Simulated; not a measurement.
# BaTbOs2O5, a composed functional: a self-consistent calculation at fixed positions

Program: an electronic-structure code (development build), plane waves with its own PAW datasets. The cell is a slab in vacuum. It was generated, and needn't be a real material.

## Input

Lengths are in Å, energies in eV and positions fractional. Keys for the starting density, mixing and convergence are left out.

```yaml
crystal:
  lattice:
    - [5.485467, 0.0, 0.0]
    - [0.002858, -7.616004, 0.0]
    - [0.0, 0.0, 18.48941172]
  atoms:
    - { symbol: Ba, position: [0.123037, 0.981169, 0.46300559] }
    - { symbol: Tb, position: [0.116156, 0.495375, 0.46301775] }
    - { symbol: Os, position: [0.606353, 0.263545, 0.46705217] }
    - { symbol: Os, position: [0.653703, 0.727244, 0.46037841] }
    - { symbol: O, position: [0.633914, 0.987659, 0.45972258] }
    - { symbol: O, position: [0.384889, 0.328288, 0.53363183] }
    - { symbol: O, position: [0.885883, 0.33474, 0.53933097] }
    - { symbol: O, position: [0.362581, 0.697018, 0.54027742] }
    - { symbol: O, position: [0.891286, 0.686475, 0.53132068] }
kpoints:
  mp_grid: { grid: [4, 3, 1], shift: [0.5, 0.0, 0.0] }
magnetization:
  spin_polarized: false
scf:
  occupations: { method: cold, width: 0.1693 }
  lower_state_search: "off"
hamiltonian:
  pseudopotentials: { kind: paw }
  xc: { exchange: { pbe: 0.37, rpw86: 0.63 }, correlation: pbesol }
efield:
  axis: 3
  dipole_correction: true
basis:
  ecutwfc: 420
```

## Result

- Free energy: -41735.9143 eV per cell, -4637.3238 eV per atom (its zero depends on the PAW datasets)
- Energy extrapolated to zero smearing: -41735.9233 eV per cell
- Valence electrons: 91
- k-points at the start of the run: 6
- Spin: not polarised

Electrons near each atom are the smooth valence density's integral over a sphere (radii in Å: Ba 1.40, Tb 1.40, Os 1.40, O 0.95). The spheres may overlap, only waves up to 11 Å⁻¹ are summed, and the values aren't ionic charges.

| Atom | Electrons |
|---|---|
| Ba 1 | 7.35 |
| Tb 2 | 16.94 |
| Os 3 | 14.90 |
| Os 4 | 14.83 |
| O 5 | 5.63 |
| O 6 | 5.61 |
| O 7 | 5.46 |
| O 8 | 5.40 |
| O 9 | 5.58 |

Long-wave Fourier components of the smooth valence density, as its integral over the cell times exp(-iG·r), in electrons:

| h k l | d, Å | Re | Im |
|---|---|---|---|
| 0 0 1 | 18.489 | -87.1 | -9.55 |
| 0 0 2 | 9.245 | 76.3 | 17.3 |
| 0 1 0 | 7.616 | -16.7 | 1.59 |
| 0 1 1 | 7.042 | 16.8 | -2.11 |
| 0 1 -1 | 7.042 | 15.6 | -0.66 |
| 0 0 3 | 6.163 | -60.7 | -22.1 |
| 0 1 2 | 5.878 | -15.6 | 2.20 |
| 0 1 -2 | 5.878 | -13.5 | -0.52 |
| 1 0 0 | 5.486 | -4.38 | 7.37 |
| 1 0 1 | 5.259 | 6.44 | -5.73 |
| 1 0 -1 | 5.259 | 1.88 | -8.33 |
| 0 1 3 | 4.791 | 13.4 | -1.89 |
| 0 1 -3 | 4.791 | 10.9 | 1.69 |
| 1 0 2 | 4.718 | -7.74 | 3.69 |

This state isn't known to be the ground state.
